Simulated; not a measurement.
# Eu, PBE: a self-consistent calculation at fixed positions

Program: an electronic-structure code (development build), plane waves with its own PAW datasets. The cell matches entry 9008534 of the Crystallography Open Database, at 1.078 times its volume per atom.

## Input

Lengths are in Å, energies in eV and positions fractional. Keys for the starting density, mixing and convergence are left out.

```yaml
crystal:
  lattice:
    - [-2.333467, 2.333467, 2.333467]
    - [2.333467, -2.333467, 2.333467]
    - [2.333467, 2.333467, -2.333467]
  atoms:
    - { symbol: Eu, position: [0.0, 0.0, 0.0] }
kpoints:
  mp_grid: { grid: [5, 5, 5], shift: [0.0, 0.0, 0.0] }
magnetization:
  spin_polarized: false
scf:
  occupations: { method: fermi_dirac }
  lower_state_search: "off"
hamiltonian:
  pseudopotentials: { kind: paw }
  xc: pbe
basis:
  ecutwfc: 420
```

## Result

- Free energy: -8759.4459 eV per cell, -8759.4459 eV per atom (its zero depends on the PAW datasets)
- Energy extrapolated to zero smearing: -8758.9791 eV per cell
- Valence electrons: 17
- k-points at the start of the run: 10
- Spin: not polarised

Electrons near each atom are the smooth valence density's integral over a sphere (radii in Å: Eu 1.40). The spheres may overlap, only waves up to 11 Å⁻¹ are summed, and the values aren't ionic charges.

| Atom | Electrons |
|---|---|
| Eu 1 | 14.64 |

Long-wave Fourier components of the smooth valence density, as its integral over the cell times exp(-iG·r), in electrons:

| h k l | d, Å | Re | Im |
|---|---|---|---|
| 0 0 1 | 3.300 | 10.4 | 0.00 |
| 0 1 0 | 3.300 | 10.4 | 0.00 |
| 0 1 -1 | 3.300 | 10.4 | 0.00 |
| 1 0 0 | 3.300 | 10.4 | 0.00 |
| 1 0 -1 | 3.300 | 10.4 | 0.00 |
| 1 -1 0 | 3.300 | 10.4 | 0.00 |
| 1 1 -1 | 2.333 | 7.56 | 0.00 |
| 1 -1 1 | 2.333 | 7.56 | 0.00 |
| 1 -1 -1 | 2.333 | 7.56 | 0.00 |
| 0 1 1 | 1.905 | 5.55 | 0.00 |
| 0 1 -2 | 1.905 | 5.55 | 0.00 |
| 1 0 1 | 1.905 | 5.55 | 0.00 |
| 1 0 -2 | 1.905 | 5.55 | 0.00 |
| 1 -2 0 | 1.905 | 5.55 | 0.00 |

This state isn't known to be the ground state.
